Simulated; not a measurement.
# NCH2I, a composed functional: a self-consistent calculation at fixed positions

Program: an electronic-structure code (development build), plane waves with its own PAW datasets. The system is an isolated atom, molecule or cluster in a periodic box.

## Input

Lengths are in Å, energies in eV and positions fractional. Keys for the starting density, mixing and convergence are left out.

```yaml
crystal:
  lattice:
    - [9.707618, 0.0, 0.0]
    - [0.0, 10.470885, 0.0]
    - [0.0, 0.0, 9.869707]
  atoms:
    - { symbol: "N", position: [0.530156612, 0.455397798, 0.610590979], spin: 1.0 }
    - { symbol: C, position: [0.460650229, 0.438759069, 0.4784458], spin: 1.0 }
    - { symbol: H, position: [0.586139586, 0.384676147, 0.617480085] }
    - { symbol: I, position: [0.413860414, 0.615323853, 0.382519915] }
    - { symbol: H, position: [0.535945368, 0.390050179, 0.41690833] }
kpoints:
  mp_grid: { grid: [1, 1, 1], shift: [0.0, 0.0, 0.0] }
magnetization:
  spin_polarized: true
scf:
  occupations: { method: fermi_dirac }
hamiltonian:
  pseudopotentials: { kind: paw }
  xc:
    exchange: { pbe: { weight: 1.0, kappa: 1.158, mu: 0.2052 } }
    correlation: lyp
basis:
  ecutwfc: 420
```

## Result

- Free energy: -8164.9720 eV per cell, -1632.9944 eV per atom (its zero depends on the PAW datasets)
- Energy extrapolated to zero smearing: -8164.9720 eV per cell
- Valence electrons: 28
- k-points at the start of the run: 1
- Spin: collinear, with every site's spin moment under 0.01 μB

Electrons near each atom are the smooth valence density's integral over a sphere (radii in Å: N 1.02, C 1.06, H 0.66, I 1.40). The spheres may overlap, only waves up to 11 Å⁻¹ are summed, and the values aren't ionic charges.

| Atom | Electrons |
|---|---|
| N 1 | 5.09 |
| C 2 | 4.05 |
| H 3 | 1.17 |
| I 4 | 15.08 |
| H 5 | 0.88 |

Long-wave Fourier components of the smooth valence density, as its integral over the cell times exp(-iG·r), in electrons:

| h k l | d, Å | Re | Im |
|---|---|---|---|
| 0 1 0 | 10.471 | -21.8 | 6.83 |
| 0 0 1 | 9.870 | -20.8 | -7.92 |
| 1 0 0 | 9.708 | -23.8 | -7.65 |
| 0 1 1 | 7.182 | 23.7 | 0.78 |
| 0 1 -1 | 7.182 | 8.76 | -9.42 |
| 1 1 0 | 7.119 | 24.2 | 0.32 |
| 1 -1 0 | 7.119 | 13.3 | 10.5 |
| 1 0 1 | 6.921 | 11.7 | 11.6 |
| 1 0 -1 | 6.921 | 23.9 | -0.57 |
| 1 1 1 | 5.774 | -19.4 | -7.55 |
| 1 1 -1 | 5.774 | -16.3 | 6.04 |
| 1 -1 1 | 5.774 | 0.40 | -7.86 |
| 1 -1 -1 | 5.774 | -20.9 | -6.24 |
| 0 2 0 | 5.235 | 8.17 | -7.83 |

This state isn't known to be the ground state.
